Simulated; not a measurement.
# N2Ti2I2, PBE: a self-consistent calculation at fixed positions

Program: an electronic-structure code (development build), plane waves with its own PAW datasets. The cell is strained, with displaced atoms. It was generated, and needn't be a real material.

## Input

Lengths are in Å, energies in eV and positions fractional. Keys for the starting density, mixing and convergence are left out.

```yaml
crystal:
  lattice:
    - [4.043903, -0.013494, 0.009735]
    - [-0.012036, 3.495456, 0.045042]
    - [0.022122, 0.114752, 9.071395]
  atoms:
    - { symbol: "N", position: [0.034309, 0.010833, 0.957532] }
    - { symbol: "N", position: [0.504816, 0.513398, 0.021317] }
    - { symbol: Ti, position: [0.001765, 0.529039, 0.061256] }
    - { symbol: Ti, position: [0.485566, 0.023051, 0.893304] }
    - { symbol: I, position: [0.995964, 0.956525, 0.307528] }
    - { symbol: I, position: [0.452695, 0.521595, 0.710599] }
kpoints:
  mp_grid: { grid: [5, 5, 2], shift: [0.5, 0.0, 0.5] }
magnetization:
  spin_polarized: false
scf:
  occupations: { method: fermi_dirac }
  lower_state_search: "off"
hamiltonian:
  pseudopotentials: { kind: paw }
  xc: pbe
basis:
  ecutwfc: 420
```

## Result

- Free energy: -20798.1172 eV per cell, -3466.3529 eV per atom (its zero depends on the PAW datasets)
- Energy extrapolated to zero smearing: -20798.1123 eV per cell
- Valence electrons: 68
- k-points at the start of the run: 25
- Spin: not polarised

Electrons near each atom are the smooth valence density's integral over a sphere (radii in Å: N 1.02, Ti 1.40, I 1.40). The spheres may overlap, only waves up to 11 Å⁻¹ are summed, and the values aren't ionic charges.

| Atom | Electrons |
|---|---|
| N 1 | 4.99 |
| N 2 | 4.90 |
| Ti 3 | 11.48 |
| Ti 4 | 11.75 |
| I 5 | 15.13 |
| I 6 | 15.39 |

Long-wave Fourier components of the smooth valence density, as its integral over the cell times exp(-iG·r), in electrons:

| h k l | d, Å | Re | Im |
|---|---|---|---|
| 0 0 1 | 9.069 | 19.0 | 3.84 |
| 0 0 2 | 4.535 | -4.97 | 6.17 |
| 1 0 0 | 4.044 | 0.38 | -5.02 |
| 1 0 1 | 3.700 | 3.93 | -29.4 |
| 1 0 -1 | 3.687 | -4.73 | 28.0 |
| 0 1 0 | 3.494 | -0.21 | 5.01 |
| 0 1 1 | 3.289 | 0.52 | -12.2 |
| 0 1 -1 | 3.233 | -4.76 | 10.2 |
| 1 0 2 | 3.026 | 3.58 | 3.50 |
| 0 0 3 | 3.023 | 21.3 | -1.63 |
| 1 0 -2 | 3.011 | 4.65 | -0.12 |
| 0 1 2 | 2.803 | -1.25 | 22.0 |
| 0 1 -2 | 2.734 | -3.06 | -26.0 |
| 1 -1 0 | 2.653 | 10.4 | -1.41 |

This state isn't known to be the ground state.
